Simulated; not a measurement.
# Te8Zn8, r2SCAN: a self-consistent calculation at fixed positions

Program: an electronic-structure code (development build), plane waves with its own PAW datasets. The cell is a known structure type with other elements put in, then strained and with its atoms displaced. It was generated, and needn't be a real material.

## Input

Lengths are in Å, energies in eV and positions fractional. Keys for the starting density, mixing and convergence are left out.

```yaml
crystal:
  lattice:
    - [6.15973, 0.005941, 0.001941]
    - [0.007638, 7.941414, 0.004984]
    - [0.002592, 0.005178, 8.214784]
  atoms:
    - { symbol: Te, position: [0.105356, 0.079321, 0.096214] }
    - { symbol: Te, position: [0.367584, 0.922073, 0.613047] }
    - { symbol: Te, position: [0.644568, 0.420443, 0.908328] }
    - { symbol: Te, position: [0.851121, 0.571237, 0.398898] }
    - { symbol: Te, position: [0.842977, 0.948227, 0.890871] }
    - { symbol: Te, position: [0.631831, 0.08216, 0.3867] }
    - { symbol: Te, position: [0.35821, 0.567577, 0.094393] }
    - { symbol: Te, position: [0.129746, 0.441991, 0.609061] }
    - { symbol: Zn, position: [0.536863, 0.606011, 0.629661] }
    - { symbol: Zn, position: [0.981637, 0.374486, 0.137248] }
    - { symbol: Zn, position: [0.018818, 0.886892, 0.355259] }
    - { symbol: Zn, position: [0.481106, 0.119085, 0.864109] }
    - { symbol: Zn, position: [0.45859, 0.37412, 0.373702] }
    - { symbol: Zn, position: [0.027557, 0.635767, 0.85237] }
    - { symbol: Zn, position: [0.956962, 0.138012, 0.632039] }
    - { symbol: Zn, position: [0.55508, 0.872982, 0.131284] }
kpoints:
  mp_grid: { grid: [3, 3, 3], shift: [0.5, 0.5, 0.0] }
magnetization:
  spin_polarized: false
scf:
  occupations: { method: fermi_dirac }
  lower_state_search: "off"
hamiltonian:
  pseudopotentials: { kind: paw }
  xc: r2scan
basis:
  ecutwfc: 500
```

## Result

- Free energy: -82559.8025 eV per cell, -5159.9877 eV per atom (its zero depends on the PAW datasets)
- Energy extrapolated to zero smearing: -82559.6750 eV per cell
- Valence electrons: 224
- k-points at the start of the run: 14
- Spin: not polarised

Electrons near each atom are the smooth valence density's integral over a sphere (radii in Å: Te 1.40, Zn 1.40). The spheres may overlap, only waves up to 11 Å⁻¹ are summed, and the values aren't ionic charges.

| Atom | Electrons |
|---|---|
| Te 1 | 14.27 |
| Te 2 | 14.14 |
| Te 3 | 14.20 |
| Te 4 | 14.17 |
| Te 5 | 14.29 |
| Te 6 | 14.18 |
| Te 7 | 14.16 |
| Te 8 | 14.22 |
| Zn 9 | 11.15 |
| Zn 10 | 11.24 |
| Zn 11 | 11.10 |
| Zn 12 | 11.22 |
| Zn 13 | 11.18 |
| Zn 14 | 11.15 |
| Zn 15 | 11.13 |
| Zn 16 | 11.12 |

Long-wave Fourier components of the smooth valence density, as the integral over the cell of the density times exp(-iG·r), in electrons:

| h k l | d, Å | Re | Im |
|---|---|---|---|
| 0 0 1 | 8.215 | 1.43 | 1.57 |
| 0 1 0 | 7.941 | -0.85 | -3.90 |
| 1 0 0 | 6.160 | 0.99 | 7.26 |
| 0 1 1 | 5.713 | 2.01 | -1.60 |
| 0 1 -1 | 5.706 | 5.17 | -0.79 |
| 1 0 1 | 4.930 | 2.34 | 0.20 |
| 1 0 -1 | 4.927 | -0.33 | 2.50 |
| 1 1 0 | 4.872 | 2.01 | 4.06 |
| 1 -1 0 | 4.863 | -1.01 | 6.72 |
| 1 1 1 | 4.193 | 9.28 | 1.51 |
| 1 1 -1 | 4.188 | 8.07 | 1.24 |
| 1 -1 -1 | 4.185 | 6.57 | 12.0 |
| 1 -1 1 | 4.184 | 8.93 | -1.25 |
| 0 0 2 | 4.107 | 14.5 | -0.50 |

This state isn't known to be the ground state.
